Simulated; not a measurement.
# SbSe4Na3, PBE: a self-consistent calculation at fixed positions

Program: an electronic-structure code (development build), plane waves with its own PAW datasets. The cell is strained, with displaced atoms. It was generated, and needn't be a real material.

## Input

Lengths are in Å, energies in eV and positions fractional. Keys for the starting density, mixing and convergence are left out.

```yaml
crystal:
  lattice:
    - [-3.775655, 3.731324, 3.703313]
    - [3.832079, -3.803755, 3.832168]
    - [3.755267, 3.783366, -3.775743]
  atoms:
    - { symbol: Sb, position: [0.020677, 0.015226, 0.013639] }
    - { symbol: Se, position: [0.378548, 0.386674, 0.394503] }
    - { symbol: Se, position: [0.616144, 0.990067, 0.001874] }
    - { symbol: Se, position: [0.995168, 0.99632, 0.610597] }
    - { symbol: Se, position: [0.001941, 0.619546, 0.993573] }
    - { symbol: Na, position: [0.006466, 0.510954, 0.50458] }
    - { symbol: Na, position: [0.511389, 0.016697, 0.518758] }
    - { symbol: Na, position: [0.496367, 0.49955, 0.005124] }
kpoints:
  mp_grid: { grid: [4, 4, 4], shift: [0.0, 0.5, 0.0] }
magnetization:
  spin_polarized: false
scf:
  occupations: { method: fermi_dirac }
  lower_state_search: "off"
hamiltonian:
  pseudopotentials: { kind: paw }
  xc: pbe
basis:
  ecutwfc: 420
```

## Result

- Free energy: -32825.7755 eV per cell, -4103.2219 eV per atom (its zero depends on the PAW datasets)
- Energy extrapolated to zero smearing: -32825.7751 eV per cell
- Valence electrons: 106
- k-points at the start of the run: 32
- Spin: not polarised

Electrons near each atom are the smooth valence density's integral over a sphere (radii in Å: Sb 1.40, Se 1.40, Na 1.40). The spheres may overlap, only waves up to 11 Å⁻¹ are summed, and the values aren't ionic charges.

| Atom | Electrons |
|---|---|
| Sb 1 | 13.19 |
| Se 2 | 15.04 |
| Se 3 | 14.97 |
| Se 4 | 14.97 |
| Se 5 | 14.97 |
| Na 6 | 8.21 |
| Na 7 | 8.20 |
| Na 8 | 8.20 |

Long-wave Fourier components of the smooth valence density, as the integral over the cell of the density times exp(-iG·r), in electrons:

| h k l | d, Å | Re | Im |
|---|---|---|---|
| 0 1 0 | 5.386 | 11.4 | 0.15 |
| 0 1 -1 | 5.372 | 11.9 | 1.67 |
| 1 -1 0 | 5.352 | 12.1 | 0.63 |
| 0 0 1 | 5.325 | 10.5 | 0.63 |
| 1 0 -1 | 5.306 | 11.1 | 0.08 |
| 1 0 0 | 5.270 | 11.6 | -1.58 |
| 1 -1 -1 | 3.793 | -6.18 | 2.27 |
| 1 1 -1 | 3.767 | -4.28 | -2.94 |
| 1 -1 1 | 3.757 | -4.54 | -1.94 |
| 1 -2 0 | 3.120 | -1.79 | 26.6 |
| 0 2 -1 | 3.116 | -2.66 | -24.4 |
| 1 -2 1 | 3.107 | -1.79 | 26.6 |
| 0 1 1 | 3.088 | -1.64 | 25.2 |
| 0 1 -2 | 3.081 | -1.59 | 27.8 |

This state isn't known to be the ground state.
